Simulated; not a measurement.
# CdMn3Cl, PBE with spin-orbit coupling: a self-consistent calculation at fixed positions

Program: an electronic-structure code (development build), plane waves with its own PAW datasets. The cell is a known structure type with other elements put in, at an estimated volume. It was generated, and needn't be a real material.

## Input

Lengths are in Å, energies in eV and positions fractional. Keys for the starting density, mixing and convergence are left out.

```yaml
crystal:
  lattice:
    - [4.49794714, 0.0, 0.0]
    - [0.0, 4.49794714, 0.0]
    - [0.0, 0.0, 4.49794714]
  atoms:
    - { symbol: Cd, position: [0.0, 0.0, 0.0] }
    - { symbol: Mn, position: [0.0, 0.5, 0.5], spin: 4.5, spin_axis: [0.0, 0.0, 1.0] }
    - { symbol: Mn, position: [0.5, 0.0, 0.5], spin: -4.5, spin_axis: [0.0, 0.0, 1.0] }
    - { symbol: Mn, position: [0.5, 0.5, 0.0], spin: 4.5, spin_axis: [0.0, 0.0, 1.0] }
    - { symbol: Cl, position: [0.5, 0.5, 0.5] }
kpoints:
  mp_grid: { grid: [4, 4, 4], shift: [0.0, 0.0, 0.0] }
magnetization:
  noncollinear: true
  spin_orbit: true
scf:
  occupations: { method: fermi_dirac }
hamiltonian:
  pseudopotentials: { kind: paw_fr }
  xc: pbe
basis:
  ecutwfc: 420
```

## Result

- Free energy: -21030.6121 eV per cell, -4206.1224 eV per atom (its zero depends on the PAW datasets)
- Energy extrapolated to zero smearing: -21030.5512 eV per cell
- Valence electrons: 72
- k-points at the start of the run: 27
- Spin: spinor wavefunctions
- Total spin moment of the cell: about (0.0, 0.0, 3.2) μB

Electrons near each atom are the smooth valence density's integral over a sphere (radii in Å: Cd 1.40, Mn 1.40, Cl 1.28). The spheres may overlap, only waves up to 11 Å⁻¹ are summed, and the values aren't ionic charges. The spin moments are the program's own, under a smooth weight round each atom that overlaps its neighbours', so an atom can show some of a neighbour's spin and they needn't add up to the total.

| Atom | Electrons | Spin moment (x, y, z), μB |
|---|---|---|
| Cd 1 | 18.67 | 0.00, 0.00, -0.02 |
| Mn 2 | 14.30 | 0.00, 0.00, 3.13 |
| Mn 3 | 14.29 | 0.00, 0.00, -3.21 |
| Mn 4 | 14.30 | 0.00, 0.00, 3.13 |
| Cl 5 | 6.78 | 0.00, 0.00, 0.07 |

Long-wave Fourier components of the smooth valence density, as its integral over the cell times exp(-iG·r), in electrons:

| h k l | d, Å | Re | Im |
|---|---|---|---|
| 0 0 1 | 4.498 | -0.91 | 0.00 |
| 0 1 0 | 4.498 | -0.96 | 0.00 |
| 1 0 0 | 4.498 | -0.91 | 0.00 |
| 0 1 1 | 3.180 | 6.87 | 0.00 |
| 0 1 -1 | 3.180 | 6.87 | 0.00 |
| 1 0 1 | 3.180 | 6.87 | 0.00 |
| 1 0 -1 | 3.180 | 6.87 | 0.00 |
| 1 1 0 | 3.180 | 6.87 | 0.00 |
| 1 -1 0 | 3.180 | 6.87 | 0.00 |
| 1 1 1 | 2.597 | 37.5 | 0.00 |
| 1 1 -1 | 2.597 | 37.5 | 0.00 |
| 1 -1 1 | 2.597 | 37.5 | 0.00 |
| 1 -1 -1 | 2.597 | 37.5 | 0.00 |
| 0 0 2 | 2.249 | 37.8 | 0.00 |

This state isn't known to be the ground state.
